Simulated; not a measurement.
# PbCsCl3, Hartree-Fock: a self-consistent calculation at fixed positions

Program: an electronic-structure code (development build), plane waves with its own PAW datasets. The cell is a known structure type with other elements put in, at an estimated volume. It was generated, and needn't be a real material.

## Input

Lengths are in Å, energies in eV and positions fractional. Keys for the starting density, mixing and convergence are left out.

```yaml
crystal:
  lattice:
    - [5.533012, 0.0, 0.0]
    - [0.0, 5.533012, 0.0]
    - [0.0, 0.0, 5.533012]
  atoms:
    - { symbol: Pb, position: [0.5, 0.5, 0.5] }
    - { symbol: Cs, position: [0.0, 0.0, 0.0] }
    - { symbol: Cl, position: [0.0, 0.5, 0.5] }
    - { symbol: Cl, position: [0.5, 0.0, 0.5] }
    - { symbol: Cl, position: [0.5, 0.5, 0.0] }
kpoints:
  mp_grid: { grid: [2, 2, 2], shift: [0, 0, 0] }
magnetization:
  spin_polarized: false
scf:
  occupations: { method: fermi_dirac }
hamiltonian:
  pseudopotentials: { kind: paw }
  xc: hf
basis:
  ecutwfc: 420
```

## Result

The hybrid ran on the mesh above. Its free energy and density were then corrected to a 3×3×3 mesh, by adding the change that a PBE run showed between the two meshes.

- Free energy: -20580.7138 eV per cell, -4116.1428 eV per atom (its zero depends on the PAW datasets)
- Valence electrons: 44
- k-points at the start of the run: 4
- Spin: not polarised

Electrons near each atom are the smooth valence density's integral over a sphere (radii in Å: Pb 1.40, Cs 1.40, Cl 1.28). The spheres may overlap, only waves up to 11 Å⁻¹ are summed, and the values aren't ionic charges.

| Atom | Electrons |
|---|---|
| Pb 1 | 11.80 |
| Cs 2 | 6.65 |
| Cl 3 | 6.28 |
| Cl 4 | 6.28 |
| Cl 5 | 6.28 |

Long-wave Fourier components of the smooth valence density, as its integral over the cell times exp(-iG·r), in electrons:

| h k l | d, Å | Re | Im |
|---|---|---|---|
| 0 0 1 | 5.533 | -10.8 | 0.00 |
| 0 1 0 | 5.533 | -10.8 | 0.00 |
| 1 0 0 | 5.533 | -10.8 | 0.00 |
| 0 1 1 | 3.912 | 8.93 | 0.00 |
| 0 1 -1 | 3.912 | 8.93 | 0.00 |
| 1 0 1 | 3.912 | 8.93 | 0.00 |
| 1 0 -1 | 3.912 | 8.93 | 0.00 |
| 1 1 0 | 3.912 | 8.93 | 0.00 |
| 1 -1 0 | 3.912 | 8.93 | 0.00 |
| 1 1 1 | 3.195 | 7.05 | 0.00 |
| 1 1 -1 | 3.195 | 7.05 | 0.00 |
| 1 -1 1 | 3.195 | 7.05 | 0.00 |
| 1 -1 -1 | 3.195 | 7.05 | 0.00 |
| 0 0 2 | 2.767 | 18.7 | 0.00 |

This state isn't known to be the ground state.
